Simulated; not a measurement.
# B2Cl2O2, PBE: a self-consistent calculation at fixed positions

Program: an electronic-structure code (development build), plane waves with its own PAW datasets. The cell is a known structure type with other elements put in, then strained and with its atoms displaced. It was generated, and needn't be a real material.

## Input

Lengths are in Å, energies in eV and positions fractional. Keys for the starting density, mixing and convergence are left out.

```yaml
crystal:
  lattice:
    - [3.311713, 0.015984, 0.030782]
    - [0.015984, 3.350023, 0.087186]
    - [0.051429, 0.145664, 5.765605]
  atoms:
    - { symbol: B, position: [0.241565, 0.245739, 0.170782] }
    - { symbol: B, position: [0.737481, 0.750318, 0.830798] }
    - { symbol: Cl, position: [0.215359, 0.256469, 0.636611] }
    - { symbol: Cl, position: [0.74063, 0.739114, 0.380304] }
    - { symbol: O, position: [0.759216, 0.25071, 0.981474] }
    - { symbol: O, position: [0.265456, 0.766234, 0.011965] }
kpoints:
  mp_grid: { grid: [5, 5, 3], shift: [0.0, 0.0, 0.5] }
magnetization:
  spin_polarized: false
scf:
  occupations: { method: fermi_dirac }
  lower_state_search: "off"
hamiltonian:
  pseudopotentials: { kind: paw }
  xc: pbe
basis:
  ecutwfc: 420
```

## Result

- Free energy: -3596.3244 eV per cell, -599.3874 eV per atom (its zero depends on the PAW datasets)
- Energy extrapolated to zero smearing: -3596.3037 eV per cell
- Valence electrons: 32
- k-points at the start of the run: 38
- Spin: not polarised

Electrons near each atom are the smooth valence density's integral over a sphere (radii in Å: B 1.15, Cl 1.28, O 0.95). The spheres may overlap, only waves up to 11 Å⁻¹ are summed, and the values aren't ionic charges.

| Atom | Electrons |
|---|---|
| B 1 | 2.13 |
| B 2 | 2.20 |
| Cl 3 | 6.20 |
| Cl 4 | 6.17 |
| O 5 | 5.56 |
| O 6 | 5.56 |

Long-wave Fourier components of the smooth valence density, as its integral over the cell times exp(-iG·r), in electrons:

| h k l | d, Å | Re | Im |
|---|---|---|---|
| 0 0 1 | 5.759 | 5.11 | 0.63 |
| 0 1 0 | 3.347 | 0.07 | -0.04 |
| 1 0 0 | 3.311 | 0.40 | 0.08 |
| 0 1 1 | 2.960 | 4.58 | -0.25 |
| 1 0 1 | 2.893 | 1.62 | 0.34 |
| 0 0 2 | 2.880 | 7.05 | 0.39 |
| 1 0 -1 | 2.849 | -2.60 | -0.90 |
| 0 1 -1 | 2.831 | -3.10 | -0.23 |
| 1 1 0 | 2.364 | 1.57 | -1.71 |
| 1 -1 0 | 2.343 | -1.72 | 0.77 |
| 0 1 2 | 2.240 | -3.22 | 0.34 |
| 1 1 1 | 2.226 | 8.93 | -0.51 |
| 1 0 2 | 2.192 | -5.97 | -0.12 |
| 1 -1 -1 | 2.188 | -8.31 | -0.08 |

This state isn't known to be the ground state.
